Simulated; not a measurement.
# ScCs2F6, PBE: a self-consistent calculation at fixed positions

Program: an electronic-structure code (development build), plane waves with its own PAW datasets. The cell is a known structure type with other elements put in, at an estimated volume. It was generated, and needn't be a real material.

## Input

Lengths are in Å, energies in eV and positions fractional. Keys for the starting density, mixing and convergence are left out.

```yaml
crystal:
  lattice:
    - [3.218948, 5.57538, 0.0]
    - [-3.218948, 5.57538, 0.0]
    - [0.0, 0.0, 5.037478]
  atoms:
    - { symbol: Sc, position: [0.0, 0.0, 0.0] }
    - { symbol: Cs, position: [0.3333, 0.3334, 0.692] }
    - { symbol: Cs, position: [0.6667, 0.6666, 0.308] }
    - { symbol: F, position: [0.16, 0.68, 0.198] }
    - { symbol: F, position: [0.16, 0.16, 0.198] }
    - { symbol: F, position: [0.68, 0.16, 0.198] }
    - { symbol: F, position: [0.84, 0.32, 0.802] }
    - { symbol: F, position: [0.32, 0.84, 0.802] }
    - { symbol: F, position: [0.84, 0.84, 0.802] }
kpoints:
  mp_grid: { grid: [3, 3, 4], shift: [0.0, 0.0, 0.0] }
magnetization:
  spin_polarized: false
scf:
  occupations: { method: fermi_dirac }
  lower_state_search: "off"
hamiltonian:
  pseudopotentials: { kind: paw }
  xc: pbe
basis:
  ecutwfc: 420
```

## Result

- Free energy: -18337.8025 eV per cell, -2037.5336 eV per atom (its zero depends on the PAW datasets)
- Energy extrapolated to zero smearing: -18337.6398 eV per cell
- Valence electrons: 71
- k-points at the start of the run: 14
- Spin: not polarised

Electrons near each atom are the smooth valence density's integral over a sphere (radii in Å: Sc 1.40, Cs 1.40, F 0.96). The spheres may overlap, only waves up to 11 Å⁻¹ are summed, and the values aren't ionic charges.

| Atom | Electrons |
|---|---|
| Sc 1 | 10.05 |
| Cs 2 | 6.70 |
| Cs 3 | 6.70 |
| F 4 | 6.64 |
| F 5 | 6.64 |
| F 6 | 6.64 |
| F 7 | 6.64 |
| F 8 | 6.64 |
| F 9 | 6.64 |

Long-wave Fourier components of the smooth valence density, as its integral over the cell times exp(-iG·r), in electrons:

| h k l | d, Å | Re | Im |
|---|---|---|---|
| 0 1 0 | 5.575 | 11.0 | 0.00 |
| 1 0 0 | 5.575 | 11.1 | 0.00 |
| 1 1 0 | 5.575 | 11.1 | 0.00 |
| 0 0 1 | 5.037 | 16.9 | 0.00 |
| 0 1 1 | 3.738 | 9.29 | 0.00 |
| 0 1 -1 | 3.738 | 13.3 | 0.00 |
| 1 0 1 | 3.738 | 9.29 | 0.00 |
| 1 0 -1 | 3.738 | 13.3 | 0.00 |
| 1 1 1 | 3.738 | 13.3 | 0.00 |
| 1 1 -1 | 3.738 | 9.29 | 0.00 |
| 1 -1 0 | 3.219 | 2.23 | 0.00 |
| 1 2 0 | 3.219 | 2.23 | 0.00 |
| 2 1 0 | 3.219 | 2.23 | 0.00 |
| 0 2 0 | 2.788 | -12.4 | 0.00 |

This state isn't known to be the ground state.
